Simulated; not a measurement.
# Tl3Y, r2SCAN: a self-consistent calculation at fixed positions

Program: an electronic-structure code (development build), plane waves with its own PAW datasets. The cell is a known structure type with other elements put in, then strained and with its atoms displaced. It was generated, and needn't be a real material.

## Input

Lengths are in Å, energies in eV and positions fractional. Keys for the starting density, mixing and convergence are left out.

```yaml
crystal:
  lattice:
    - [4.852633, 0.241782, 0.018591]
    - [0.241782, 4.842704, 0.104205]
    - [0.018591, 0.104205, 4.745496]
  atoms:
    - { symbol: Tl, position: [0.000507, 0.492699, 0.515326] }
    - { symbol: Tl, position: [0.533324, 0.028971, 0.519066] }
    - { symbol: Tl, position: [0.532275, 0.499798, 0.017625] }
    - { symbol: "Y", position: [0.977404, 0.945949, 0.997671] }
kpoints:
  mp_grid: { grid: [4, 4, 4], shift: [0.5, 0.5, 0.0] }
magnetization:
  spin_polarized: false
scf:
  occupations: { method: fermi_dirac }
  lower_state_search: "off"
hamiltonian:
  pseudopotentials: { kind: paw }
  xc: r2scan
basis:
  ecutwfc: 500
```

## Result

- Free energy: -38236.3851 eV per cell, -9559.0963 eV per atom (its zero depends on the PAW datasets)
- Energy extrapolated to zero smearing: -38236.3500 eV per cell
- Valence electrons: 50
- k-points at the start of the run: 32
- Spin: not polarised

Electrons near each atom are the smooth valence density's integral over a sphere (radii in Å: Tl 1.40, Y 1.40). The spheres may overlap, only waves up to 11 Å⁻¹ are summed, and the values aren't ionic charges.

| Atom | Electrons |
|---|---|
| Tl 1 | 11.34 |
| Tl 2 | 11.33 |
| Tl 3 | 11.34 |
| Y 4 | 8.77 |

Long-wave Fourier components of the smooth valence density, as the integral over the cell of the density times exp(-iG·r), in electrons:

| h k l | d, Å | Re | Im |
|---|---|---|---|
| 1 0 0 | 4.835 | -1.80 | 5.15 |
| 0 1 0 | 4.821 | -2.75 | 0.35 |
| 0 0 1 | 4.742 | -2.08 | 1.16 |
| 1 1 0 | 3.597 | -2.29 | 4.08 |
| 0 1 1 | 3.456 | -1.99 | 4.93 |
| 1 0 1 | 3.393 | -2.09 | 1.62 |
| 1 0 -1 | 3.378 | -2.03 | 0.06 |
| 0 1 -1 | 3.311 | -2.33 | 2.52 |
| 1 -1 0 | 3.256 | -2.25 | -2.01 |
| 1 1 1 | 2.916 | 23.3 | -3.30 |
| 1 1 -1 | 2.818 | 23.2 | 0.74 |
| 1 -1 -1 | 2.717 | 22.8 | -0.67 |
| 1 -1 1 | 2.652 | 21.7 | -4.37 |
| 2 0 0 | 2.417 | 18.6 | -3.10 |

This state isn't known to be the ground state.
